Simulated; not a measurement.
# Sr2NBr, a composed functional: a self-consistent calculation at fixed positions

Program: an electronic-structure code (development build), plane waves with its own PAW datasets. The cell matches entry 1528372 of the Crystallography Open Database, at 1.047 times its volume per atom.

## Input

Lengths are in Å, energies in eV and positions fractional. Keys for the starting density, mixing and convergence are left out.

```yaml
crystal:
  lattice:
    - [3.993604, 0.0, 0.0]
    - [-1.996802, 3.458564, 0.0]
    - [0.0, -2.305706, 7.392626]
  atoms:
    - { symbol: Sr, position: [0.2277, 0.4554, 0.6831] }
    - { symbol: Sr, position: [0.7723, 0.5446, 0.3169] }
    - { symbol: "N", position: [0.5, 0.0, 0.5] }
    - { symbol: Br, position: [0.0, 0.0, 0.0] }
kpoints:
  mp_grid: { grid: [5, 5, 3], shift: [0.0, 0.0, 0.0] }
magnetization:
  spin_polarized: false
scf:
  occupations: { method: fermi_dirac, width: 0.0122 }
  lower_state_search: "off"
hamiltonian:
  pseudopotentials: { kind: paw }
  xc: { exchange: { pbe: 0.77, rpw86: 0.23 }, correlation: lyp }
basis:
  ecutwfc: 420
```

## Result

- Free energy: -10286.2397 eV per cell, -2571.5599 eV per atom (its zero depends on the PAW datasets)
- Energy extrapolated to zero smearing: -10286.2397 eV per cell
- Valence electrons: 32
- k-points at the start of the run: 24
- Spin: not polarised

Electrons near each atom are the smooth valence density's integral over a sphere (radii in Å: Sr 1.40, N 1.02, Br 1.40). The spheres may overlap, only waves up to 11 Å⁻¹ are summed, and the values aren't ionic charges.

| Atom | Electrons |
|---|---|
| Sr 1 | 8.09 |
| Sr 2 | 8.09 |
| N 3 | 4.67 |
| Br 4 | 6.14 |

Long-wave Fourier components of the smooth valence density, as its integral over the cell times exp(-iG·r), in electrons:

| h k l | d, Å | Re | Im |
|---|---|---|---|
| 0 0 1 | 7.393 | -5.82 | 0.00 |
| 0 0 2 | 3.696 | 0.54 | 0.00 |
| 1 0 0 | 3.417 | 1.05 | 0.00 |
| 0 1 -1 | 3.417 | 1.05 | 0.00 |
| 1 -1 0 | 3.417 | 1.05 | 0.00 |
| 1 0 -1 | 3.302 | -2.67 | 0.00 |
| 1 -1 1 | 3.302 | -2.67 | 0.00 |
| 0 1 0 | 3.302 | -2.67 | 0.00 |
| 0 1 -2 | 2.934 | 14.0 | 0.00 |
| 1 0 1 | 2.934 | 14.0 | 0.00 |
| 1 -1 -1 | 2.934 | 14.0 | 0.00 |
| 1 0 -2 | 2.727 | 4.48 | 0.00 |
| 0 1 1 | 2.727 | 4.48 | 0.00 |
| 1 -1 2 | 2.727 | 4.48 | 0.00 |

This state isn't known to be the ground state.
